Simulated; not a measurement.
# Cr4O6, r2SCAN: a self-consistent calculation at fixed positions

Program: an electronic-structure code (development build), plane waves with its own PAW datasets. The cell is strained, with displaced atoms. It was generated, and needn't be a real material.

## Input

Lengths are in Å, energies in eV and positions fractional. Keys for the starting density, mixing and convergence are left out.

```yaml
crystal:
  lattice:
    - [5.37309094, 0.0040808, -0.15940904]
    - [3.0852172, 4.22886802, -0.07092958]
    - [2.96149625, 1.56202536, 3.93825526]
  atoms:
    - { symbol: Cr, position: [0.06964054, 0.10769885, 0.09501294], spin: 3.0 }
    - { symbol: Cr, position: [0.37929325, 0.40163852, 0.3970026], spin: 3.0 }
    - { symbol: Cr, position: [0.88938613, 0.89576752, 0.92425018], spin: 3.0 }
    - { symbol: Cr, position: [0.60905562, 0.58311081, 0.61058824], spin: 3.0 }
    - { symbol: O, position: [0.70919312, 0.79111374, 0.25937722] }
    - { symbol: O, position: [0.2127158, 0.72022909, 0.80437985] }
    - { symbol: O, position: [0.811742, 0.23451769, 0.70585619] }
    - { symbol: O, position: [0.2844335, 0.18114594, 0.77862471] }
    - { symbol: O, position: [0.75865341, 0.30223957, 0.1776758] }
    - { symbol: O, position: [0.18191909, 0.78214529, 0.28537762] }
kpoints:
  mp_grid: { grid: [5, 5, 5], shift: [0.5, 0.5, 0.0] }
magnetization:
  spin_polarized: true
scf:
  occupations: { method: gaussian, width: 0.0231 }
hamiltonian:
  pseudopotentials: { kind: paw }
  xc: r2scan
basis:
  ecutwfc: 500
```

## Result

- Free energy: -16905.3671 eV per cell, -1690.5367 eV per atom (its zero depends on the PAW datasets)
- Energy extrapolated to zero smearing: -16905.3666 eV per cell
- Valence electrons: 92
- k-points at the start of the run: 63
- Spin: collinear
- Total spin moment of the cell: about 2.0 μB

Electrons near each atom are the smooth valence density's integral over a sphere (radii in Å: Cr 1.40, O 0.95). The spheres may overlap, only waves up to 11 Å⁻¹ are summed, and the values aren't ionic charges. The spin moments are the program's own, from other spheres that don't overlap.

| Atom | Electrons | Spin moment, μB |
|---|---|---|
| Cr 1 | 21.34 | -0.05 |
| Cr 2 | 17.27 | 0.86 |
| Cr 3 | 20.50 | 0.06 |
| Cr 4 | 18.36 | 0.18 |
| O 5 | 6.82 | 0.01 |
| O 6 | 6.64 | 0.01 |
| O 7 | 6.95 | 0.00 |
| O 8 | 6.67 | 0.01 |
| O 9 | 6.89 | 0.01 |
| O 10 | 6.95 | 0.00 |

Long-wave Fourier components of the smooth valence density, as its integral over the cell times exp(-iG·r), in electrons:

| h k l | d, Å | Re | Im |
|---|---|---|---|
| 1 1 1 | 4.438 | 4.71 | 0.23 |
| 1 0 0 | 4.109 | 5.03 | 1.93 |
| 0 0 1 | 4.017 | 3.63 | -0.62 |
| 0 1 0 | 3.933 | 1.14 | -0.63 |
| 1 1 0 | 3.674 | 21.6 | 0.12 |
| 0 1 1 | 3.529 | 22.8 | -0.73 |
| 1 0 1 | 3.487 | 21.9 | 0.65 |
| 2 1 1 | 2.676 | -34.8 | -2.52 |
| 1 2 1 | 2.594 | -33.9 | -3.14 |
| 1 1 2 | 2.570 | -33.0 | -2.73 |
| 1 0 -1 | 2.499 | 24.9 | 2.76 |
| 0 1 -1 | 2.405 | 23.7 | 0.33 |
| 1 -1 0 | 2.400 | 24.4 | -0.07 |
| 2 2 1 | 2.308 | -1.98 | -0.90 |

This state isn't known to be the ground state.
